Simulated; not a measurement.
# Hg6Se4Cl4, r2SCAN: a self-consistent calculation at fixed positions

Program: an electronic-structure code (development build), plane waves with its own PAW datasets. The cell is a known structure type with other elements put in, then strained and with its atoms displaced. It was generated, and needn't be a real material.

## Input

Lengths are in Å, energies in eV and positions fractional. Keys for the starting density, mixing and convergence are left out.

```yaml
crystal:
  lattice:
    - [-4.43169, 4.537681, 4.517434]
    - [4.47334, -4.506846, 4.528249]
    - [4.46479, 4.539946, -4.486599]
  atoms:
    - { symbol: Hg, position: [0.251322, 0.555303, 0.305494] }
    - { symbol: Hg, position: [0.752758, 0.941594, 0.192649] }
    - { symbol: Hg, position: [0.296084, 0.247973, 0.544242] }
    - { symbol: Hg, position: [0.205259, 0.764319, 0.955823] }
    - { symbol: Hg, position: [0.551216, 0.300413, 0.241103] }
    - { symbol: Hg, position: [0.942475, 0.199814, 0.751802] }
    - { symbol: Se, position: [0.534374, 0.530723, 0.533628] }
    - { symbol: Se, position: [0.498635, 0.002078, 0.960475] }
    - { symbol: Se, position: [0.961881, 0.496257, 0.997865] }
    - { symbol: Se, position: [0.999929, 0.958963, 0.509999] }
    - { symbol: Cl, position: [0.028746, 0.028601, 0.028687] }
    - { symbol: Cl, position: [0.505224, 0.00405, 0.480356] }
    - { symbol: Cl, position: [0.477006, 0.5027, 0.001536] }
    - { symbol: Cl, position: [0.002138, 0.480762, 0.503433] }
kpoints:
  mp_grid: { grid: [3, 3, 3], shift: [0.5, 0.5, 0.5] }
magnetization:
  spin_polarized: false
scf:
  occupations: { method: cold, width: 0.0437 }
  lower_state_search: "off"
hamiltonian:
  pseudopotentials: { kind: paw }
  xc: r2scan
basis:
  ecutwfc: 500
```

## Result

- Free energy: -109220.9078 eV per cell, -7801.4934 eV per atom (its zero depends on the PAW datasets)
- Energy extrapolated to zero smearing: -109220.9078 eV per cell
- Valence electrons: 212
- k-points at the start of the run: 14
- Spin: not polarised

Electrons near each atom are the smooth valence density's integral over a sphere (radii in Å: Hg 1.40, Se 1.40, Cl 1.28). The spheres may overlap, only waves up to 11 Å⁻¹ are summed, and the values aren't ionic charges.

| Atom | Electrons |
|---|---|
| Hg 1 | 18.62 |
| Hg 2 | 18.57 |
| Hg 3 | 18.61 |
| Hg 4 | 18.62 |
| Hg 5 | 18.67 |
| Hg 6 | 18.69 |
| Se 7 | 15.22 |
| Se 8 | 15.24 |
| Se 9 | 15.22 |
| Se 10 | 15.14 |
| Cl 11 | 6.20 |
| Cl 12 | 6.20 |
| Cl 13 | 6.19 |
| Cl 14 | 6.19 |

Long-wave Fourier components of the smooth valence density, as its integral over the cell times exp(-iG·r), in electrons:

| h k l | d, Å | Re | Im |
|---|---|---|---|
| 1 0 0 | 6.429 | -0.33 | -17.6 |
| 0 0 1 | 6.392 | 1.22 | -17.6 |
| 0 1 0 | 6.387 | 1.38 | -17.3 |
| 0 1 -1 | 6.386 | 1.14 | 15.0 |
| 1 -1 0 | 6.346 | 0.07 | 15.8 |
| 1 0 -1 | 6.328 | 0.47 | -16.7 |
| 1 -1 1 | 4.539 | -56.3 | -2.44 |
| 1 1 -1 | 4.523 | -55.0 | -3.03 |
| 1 -1 -1 | 4.469 | -54.9 | 0.47 |
| 1 0 1 | 3.717 | 12.9 | 31.4 |
| 1 1 0 | 3.712 | 16.6 | 28.1 |
| 0 1 1 | 3.690 | 18.2 | 30.2 |
| 0 1 -2 | 3.689 | 15.2 | 30.8 |
| 2 -1 0 | 3.687 | -16.0 | 29.8 |

This state isn't known to be the ground state.
